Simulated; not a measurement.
# Se4Cr2Cu2, PBEsol with spin-orbit coupling: a self-consistent calculation at fixed positions

Program: an electronic-structure code (development build), plane waves with its own PAW datasets. The cell is strained, with displaced atoms. It was generated, and needn't be a real material.

## Input

Lengths are in Å, energies in eV and positions fractional. Keys for the starting density, mixing and convergence are left out.

```yaml
crystal:
  lattice:
    - [5.645946, 3.249434, -0.023026]
    - [-1.88371, 3.252427, 0.01211]
    - [1.851125, 1.089889, 6.644255]
  atoms:
    - { symbol: Se, position: [0.242055, 0.501263, 0.766166] }
    - { symbol: Se, position: [0.750052, 0.000997, 0.776859] }
    - { symbol: Cr, position: [0.991265, 0.965922, 0.997863] }
    - { symbol: Cr, position: [0.507753, 0.498655, 0.97945] }
    - { symbol: Cu, position: [0.353041, 0.483657, 0.444149] }
    - { symbol: Cu, position: [0.862377, 0.963624, 0.442506] }
    - { symbol: Se, position: [0.263398, 0.971771, 0.225781] }
    - { symbol: Se, position: [0.76368, 0.470247, 0.218238] }
kpoints:
  mp_grid: { grid: [3, 5, 3], shift: [0.0, 0.0, 0.5] }
magnetization:
  noncollinear: true
  spin_orbit: true
scf:
  occupations: { method: cold, width: 0.0395 }
hamiltonian:
  pseudopotentials: { kind: paw_fr }
  xc: pbesol
basis:
  ecutwfc: 420
```

## Result

- Free energy: -41573.2812 eV per cell, -5196.6602 eV per atom (its zero depends on the PAW datasets)
- Energy extrapolated to zero smearing: -41573.2796 eV per cell
- Valence electrons: 130
- k-points at the start of the run: 23
- Spin: spinor wavefunctions, with every site's spin moment under 0.01 μB

Electrons near each atom are the smooth valence density's integral over a sphere (radii in Å: Se 1.40, Cr 1.40, Cu 1.40). The spheres may overlap, only waves up to 11 Å⁻¹ are summed, and the values aren't ionic charges.

| Atom | Electrons |
|---|---|
| Se 1 | 15.15 |
| Se 2 | 15.14 |
| Cr 3 | 13.13 |
| Cr 4 | 13.09 |
| Cu 5 | 18.61 |
| Cu 6 | 18.49 |
| Se 7 | 15.05 |
| Se 8 | 15.07 |

Long-wave Fourier components of the smooth valence density, as its integral over the cell times exp(-iG·r), in electrons:

| h k l | d, Å | Re | Im |
|---|---|---|---|
| 0 0 1 | 6.652 | 0.86 | -10.4 |
| 1 0 0 | 6.205 | 1.56 | 0.65 |
| 1 0 1 | 5.437 | -0.66 | 2.39 |
| 1 0 -1 | 3.974 | -0.28 | 4.18 |
| 0 1 0 | 3.759 | -0.54 | 4.05 |
| 1 0 2 | 3.393 | -0.27 | -0.43 |
| 0 0 2 | 3.326 | -1.42 | 20.8 |
| 0 1 1 | 3.281 | 1.00 | -1.25 |
| 0 1 -1 | 3.263 | -0.10 | 1.56 |
| 1 -1 0 | 3.221 | 34.9 | 18.5 |
| 2 0 1 | 3.211 | 33.5 | -23.4 |
| 1 1 0 | 3.208 | 35.5 | 28.3 |
| 2 0 0 | 3.103 | -31.4 | 31.5 |
| 1 1 1 | 3.094 | -29.2 | -28.9 |

A later search on this cell and these settings reached a state 324 meV per atom lower, so the state above isn't the ground state.
